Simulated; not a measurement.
# Ni3Be3Tm3, a composed functional: a self-consistent calculation at fixed positions

Program: an electronic-structure code (development build), plane waves with its own PAW datasets. The cell is a known structure type with other elements put in, at an estimated volume. It was generated, and needn't be a real material.

## Input

Lengths are in Å, energies in eV and positions fractional. Keys for the starting density, mixing and convergence are left out.

```yaml
crystal:
  lattice:
    - [6.506751, 0.0, 0.0]
    - [-3.253375, 5.635015, 0.0]
    - [0.0, 0.0, 3.74878]
  atoms:
    - { symbol: Ni, position: [0.0, 0.0, 0.5] }
    - { symbol: Be, position: [0.2458, 0.0, 0.0] }
    - { symbol: Be, position: [0.7542, 0.7542, 0.0] }
    - { symbol: Be, position: [0.0, 0.2458, 0.0] }
    - { symbol: Ni, position: [0.3333, 0.6667, 0.0] }
    - { symbol: Ni, position: [0.6667, 0.3333, 0.0] }
    - { symbol: Tm, position: [0.5489, 0.0, 0.5] }
    - { symbol: Tm, position: [0.4511, 0.4511, 0.5] }
    - { symbol: Tm, position: [0.0, 0.5489, 0.5] }
kpoints:
  mp_grid: { grid: [3, 3, 5], shift: [0.0, 0.0, 0.5] }
magnetization:
  spin_polarized: false
scf:
  occupations: { method: fermi_dirac, width: 0.0162 }
  lower_state_search: "off"
hamiltonian:
  pseudopotentials: { kind: paw }
  xc: { exchange: rpbe, correlation: vwn5 }
basis:
  ecutwfc: 420
```

## Result

- Free energy: -56929.8127 eV per cell, -6325.5347 eV per atom (its zero depends on the PAW datasets)
- Energy extrapolated to zero smearing: -56929.7860 eV per cell
- Valence electrons: 129
- k-points at the start of the run: 12
- Spin: not polarised

Electrons near each atom are the smooth valence density's integral over a sphere (radii in Å: Ni 1.38, Be 1.31, Tm 1.40). The spheres may overlap, only waves up to 11 Å⁻¹ are summed, and the values aren't ionic charges.

| Atom | Electrons |
|---|---|
| Ni 1 | 17.59 |
| Be 2 | 1.81 |
| Be 3 | 1.81 |
| Be 4 | 1.81 |
| Ni 5 | 17.92 |
| Ni 6 | 17.92 |
| Tm 7 | 21.17 |
| Tm 8 | 21.17 |
| Tm 9 | 21.17 |

Long-wave Fourier components of the smooth valence density, as its integral over the cell times exp(-iG·r), in electrons:

| h k l | d, Å | Re | Im |
|---|---|---|---|
| 1 0 0 | 5.635 | -16.8 | 0.00 |
| 0 1 0 | 5.635 | -16.8 | 0.00 |
| 1 -1 0 | 5.635 | -16.8 | 0.00 |
| 0 0 1 | 3.749 | -35.2 | 0.00 |
| 1 1 0 | 3.253 | 23.8 | 18.1 |
| 1 -2 0 | 3.253 | 23.8 | 18.1 |
| 2 -1 0 | 3.253 | 23.8 | -18.1 |
| 0 1 1 | 3.121 | -12.6 | 0.00 |
| 0 1 -1 | 3.121 | -12.6 | 0.00 |
| 1 0 1 | 3.121 | -12.6 | 0.00 |
| 1 0 -1 | 3.121 | -12.6 | 0.00 |
| 1 -1 1 | 3.121 | -12.6 | 0.00 |
| 1 -1 -1 | 3.121 | -12.6 | 0.00 |
| 2 0 0 | 2.817 | 39.6 | 0.00 |

This state isn't known to be the ground state.
